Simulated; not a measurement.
# P2Ir2Ba, a composed functional: a self-consistent calculation at fixed positions

Program: an electronic-structure code (development build), plane waves with its own PAW datasets. The cell is a slab in vacuum. It was generated, and needn't be a real material.

## Input

Lengths are in Å, energies in eV and positions fractional. Keys for the starting density, mixing and convergence are left out.

```yaml
crystal:
  lattice:
    - [3.988661, 0.0, 0.0]
    - [1.998619, -6.595521, 0.0]
    - [0.0, 0.0, 19.84954809]
  atoms:
    - { symbol: P, position: [0.320245, 0.384245, 0.51113943] }
    - { symbol: P, position: [0.578803, 0.823475, 0.56420807] }
    - { symbol: Ir, position: [0.761918, 0.572947, 0.47655119] }
    - { symbol: Ir, position: [0.122082, 0.68131, 0.57177866] }
    - { symbol: Ba, position: [0.997308, 0.003145, 0.42822134] }
kpoints:
  mp_grid: { grid: [5, 3, 1], shift: [0.5, 0.0, 0.0] }
magnetization:
  spin_polarized: false
scf:
  occupations: { method: fermi_dirac }
  lower_state_search: "off"
hamiltonian:
  pseudopotentials: { kind: paw }
  xc: { exchange: r2scan, correlation: pbe }
efield:
  axis: 3
  dipole_correction: true
  amplitude: -0.272
basis:
  ecutwfc: 500
```

## Result

- Free energy: -31374.4018 eV per cell, -6274.8804 eV per atom (its zero depends on the PAW datasets)
- Energy extrapolated to zero smearing: -31374.3306 eV per cell
- Valence electrons: 54
- k-points at the start of the run: 8
- Spin: not polarised

Electrons near each atom are the smooth valence density's integral over a sphere (radii in Å: P 1.39, Ir 1.40, Ba 1.40). The spheres may overlap, only waves up to 11 Å⁻¹ are summed, and the values aren't ionic charges.

| Atom | Electrons |
|---|---|
| P 1 | 4.68 |
| P 2 | 5.16 |
| Ir 3 | 15.97 |
| Ir 4 | 16.32 |
| Ba 5 | 7.32 |

Long-wave Fourier components of the smooth valence density, as its integral over the cell times exp(-iG·r), in electrons:

| h k l | d, Å | Re | Im |
|---|---|---|---|
| 0 0 1 | 19.849 | -49.8 | 3.06 |
| 0 0 2 | 9.925 | 38.7 | -5.08 |
| 0 0 3 | 6.617 | -24.1 | 5.35 |
| 0 1 0 | 6.596 | -13.8 | 21.2 |
| 0 1 1 | 6.259 | 7.56 | -22.5 |
| 0 1 -1 | 6.259 | 19.8 | -16.0 |
| 0 1 2 | 5.493 | -2.90 | 19.1 |
| 0 1 -2 | 5.493 | -23.7 | 8.74 |
| 0 0 4 | 4.962 | 10.1 | -3.72 |
| 0 1 3 | 4.671 | 0.77 | -12.1 |
| 0 1 -3 | 4.671 | 24.2 | -1.76 |
| 0 0 5 | 3.970 | 0.51 | 0.63 |
| 0 1 4 | 3.965 | -1.10 | 3.31 |
| 0 1 -4 | 3.965 | -21.0 | -3.00 |

This state isn't known to be the ground state.
